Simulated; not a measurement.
# Pb3Th, r2SCAN: a self-consistent calculation at fixed positions

Program: an electronic-structure code (development build), plane waves with its own PAW datasets. The cell is strained, with displaced atoms. It was generated, and needn't be a real material.

## Input

Lengths are in Å, energies in eV and positions fractional. Keys for the starting density, mixing and convergence are left out.

```yaml
crystal:
  lattice:
    - [4.909096, -0.061307, -0.066171]
    - [-0.061307, 4.777943, -0.037665]
    - [-0.066171, -0.037665, 4.799929]
  atoms:
    - { symbol: Pb, position: [0.977714, 0.493192, 0.471716] }
    - { symbol: Pb, position: [0.435349, 0.981443, 0.505719] }
    - { symbol: Pb, position: [0.459281, 0.493826, 0.030688] }
    - { symbol: Th, position: [0.055917, 0.035971, 0.006288] }
kpoints:
  mp_grid: { grid: [4, 4, 4], shift: [0.0, 0.5, 0.5] }
magnetization:
  spin_polarized: false
scf:
  occupations: { method: methfessel_paxton, width: 0.2229 }
  lower_state_search: "off"
hamiltonian:
  pseudopotentials: { kind: paw }
  xc: r2scan
basis:
  ecutwfc: 500
```

## Result

- Free energy: -49007.0838 eV per cell, -12251.7709 eV per atom (its zero depends on the PAW datasets)
- Energy extrapolated to zero smearing: -49007.0817 eV per cell
- Valence electrons: 54
- k-points at the start of the run: 32
- Spin: not polarised

Electrons near each atom are the smooth valence density's integral over a sphere (radii in Å: Pb 1.40, Th 1.40). The spheres may overlap, only waves up to 11 Å⁻¹ are summed, and the values aren't ionic charges.

| Atom | Electrons |
|---|---|
| Pb 1 | 12.16 |
| Pb 2 | 12.20 |
| Pb 3 | 12.20 |
| Th 4 | 8.61 |

Long-wave Fourier components of the smooth valence density, as its integral over the cell times exp(-iG·r), in electrons:

| h k l | d, Å | Re | Im |
|---|---|---|---|
| 1 0 0 | 4.907 | -2.63 | -8.16 |
| 0 0 1 | 4.798 | -3.34 | -3.84 |
| 0 1 0 | 4.776 | -3.56 | -1.30 |
| 1 0 -1 | 3.479 | -3.98 | -1.31 |
| 1 -1 0 | 3.467 | -3.59 | -2.13 |
| 0 1 -1 | 3.413 | -3.60 | -5.26 |
| 1 0 1 | 3.384 | -4.33 | -2.03 |
| 1 1 0 | 3.379 | -3.74 | -5.97 |
| 0 1 1 | 3.358 | -4.09 | 1.18 |
| 1 -1 -1 | 2.821 | 23.3 | 4.17 |
| 1 1 -1 | 2.803 | 21.8 | 5.28 |
| 1 -1 1 | 2.800 | 23.5 | 3.23 |
| 1 1 1 | 2.724 | 21.3 | 4.42 |
| 2 0 0 | 2.453 | 16.5 | 7.26 |

This state isn't known to be the ground state.
